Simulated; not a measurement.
# O2CaCr, a composed functional: a self-consistent calculation at fixed positions

Program: an electronic-structure code (development build), plane waves with its own PAW datasets. The cell is a known structure type with other elements put in, at an estimated volume. It was generated, and needn't be a real material.

## Input

Lengths are in Å, energies in eV and positions fractional. Keys for the starting density, mixing and convergence are left out.

```yaml
crystal:
  lattice:
    - [3.238898, 0.0, 0.0]
    - [-1.619449, 2.804968, 0.0]
    - [0.0, -1.869975, 5.370664]
  atoms:
    - { symbol: O, position: [0.2416, 0.4832, 0.7248] }
    - { symbol: O, position: [0.7584, 0.5168, 0.2752] }
    - { symbol: Ca, position: [0.0, 0.0, 0.0] }
    - { symbol: Cr, position: [0.5, 0.0, 0.5] }
kpoints:
  mp_grid: { grid: [6, 7, 4], shift: [0.5, 0.0, 0.5] }
magnetization:
  spin_polarized: false
scf:
  occupations: { method: fermi_dirac }
  lower_state_search: "off"
hamiltonian:
  pseudopotentials: { kind: paw }
  xc: { exchange: rpw86, correlation: none }
basis:
  ecutwfc: 420
```

## Result

- Free energy: -6318.8121 eV per cell, -1579.7030 eV per atom (its zero depends on the PAW datasets)
- Energy extrapolated to zero smearing: -6318.7197 eV per cell
- Valence electrons: 36
- k-points at the start of the run: 84
- Spin: not polarised

Electrons near each atom are the smooth valence density's integral over a sphere (radii in Å: O 0.95, Ca 1.40, Cr 1.40). The spheres may overlap, only waves up to 11 Å⁻¹ are summed, and the values aren't ionic charges.

| Atom | Electrons |
|---|---|
| O 1 | 5.68 |
| O 2 | 5.68 |
| Ca 3 | 8.72 |
| Cr 4 | 13.18 |

Long-wave Fourier components of the smooth valence density, as its integral over the cell times exp(-iG·r), in electrons:

| h k l | d, Å | Re | Im |
|---|---|---|---|
| 0 0 1 | 5.371 | -5.82 | 0.00 |
| 0 1 -1 | 2.763 | -3.16 | 0.00 |
| 1 0 0 | 2.763 | -3.16 | 0.00 |
| 1 -1 0 | 2.763 | -3.16 | 0.00 |
| 0 0 2 | 2.685 | 5.76 | 0.00 |
| 0 1 0 | 2.649 | 5.46 | 0.00 |
| 1 0 -1 | 2.649 | 5.46 | 0.00 |
| 1 -1 1 | 2.649 | 5.46 | 0.00 |
| 0 1 -2 | 2.302 | 19.1 | 0.00 |
| 1 0 1 | 2.302 | 19.1 | 0.00 |
| 1 -1 -1 | 2.302 | 19.1 | 0.00 |
| 0 1 1 | 2.116 | -1.54 | 0.00 |
| 1 0 -2 | 2.116 | -1.54 | 0.00 |
| 1 -1 2 | 2.116 | -1.54 | 0.00 |

This state isn't known to be the ground state.
